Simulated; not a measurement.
# CsCdN3O6, PBE: a self-consistent calculation at fixed positions

Program: an electronic-structure code (development build), plane waves with its own PAW datasets. The cell is a slab in vacuum. It was generated, and needn't be a real material.

## Input

Lengths are in Å, energies in eV and positions fractional. Keys for the starting density, mixing and convergence are left out.

```yaml
crystal:
  lattice:
    - [5.62264, 0.0, 0.0]
    - [-0.073972, -5.597354, 0.0]
    - [0.0, 0.0, 19.695415]
  atoms:
    - { symbol: Cs, position: [0.013028, 0.992194, 0.60489539] }
    - { symbol: Cd, position: [0.505852, 0.496213, 0.46543484] }
    - { symbol: "N", position: [0.005339, 0.496293, 0.46664641] }
    - { symbol: "N", position: [0.507971, 0.489467, 0.60377292] }
    - { symbol: "N", position: [0.507297, 0.994357, 0.46545483] }
    - { symbol: O, position: [0.004368, 0.49943, 0.39510461] }
    - { symbol: O, position: [0.006221, 0.496743, 0.53878193] }
    - { symbol: O, position: [0.514103, 0.229023, 0.60358057] }
    - { symbol: O, position: [0.513307, 0.750751, 0.60478881] }
    - { symbol: O, position: [0.239258, 0.991304, 0.46625505] }
    - { symbol: O, position: [0.76639, 0.994986, 0.4684009] }
kpoints:
  mp_grid: { grid: [3, 3, 1], shift: [0.0, 0.5, 0.0] }
magnetization:
  spin_polarized: false
scf:
  occupations: { method: fermi_dirac }
hamiltonian:
  pseudopotentials: { kind: paw }
  xc: pbe
basis:
  ecutwfc: 420
efield:
  axis: 3
  dipole_correction: true
```

## Result

- Free energy: -18457.6359 eV per cell, -1677.9669 eV per atom (its zero depends on the PAW datasets)
- Energy extrapolated to zero smearing: -18457.3319 eV per cell
- Valence electrons: 80
- k-points at the start of the run: 5
- Spin: not polarised

Electrons near each atom are the smooth valence density's integral over a sphere (radii in Å: Cs 1.40, Cd 1.40, N 1.02, O 0.95). The spheres may overlap, only waves up to 11 Å⁻¹ are summed, and the values aren't ionic charges.

| Atom | Electrons |
|---|---|
| Cs 1 | 6.69 |
| Cd 2 | 18.47 |
| N 3 | 4.99 |
| N 4 | 4.85 |
| N 5 | 4.77 |
| O 6 | 5.49 |
| O 7 | 5.53 |
| O 8 | 5.48 |
| O 9 | 5.48 |
| O 10 | 5.41 |
| O 11 | 5.47 |

Long-wave Fourier components of the smooth valence density, as its integral over the cell times exp(-iG·r), in electrons:

| h k l | d, Å | Re | Im |
|---|---|---|---|
| 0 0 1 | 19.695 | -71.4 | 4.55 |
| 0 0 2 | 9.848 | 49.6 | -4.06 |
| 0 0 3 | 6.565 | -23.9 | -3.21 |
| 1 0 0 | 5.622 | -14.6 | 0.94 |
| 0 1 0 | 5.597 | -14.6 | 0.05 |
| 1 0 1 | 5.406 | 13.2 | -4.88 |
| 1 0 -1 | 5.406 | 14.0 | 3.21 |
| 0 1 1 | 5.384 | 13.6 | 5.05 |
| 0 1 -1 | 5.384 | 13.7 | -5.06 |
| 0 0 4 | 4.924 | 3.99 | 14.8 |
| 1 0 2 | 4.883 | -10.2 | 5.32 |
| 1 0 -2 | 4.883 | -11.3 | -4.16 |
| 0 1 2 | 4.866 | -11.0 | -7.66 |
| 0 1 -2 | 4.866 | -11.0 | 7.51 |

This state isn't known to be the ground state.
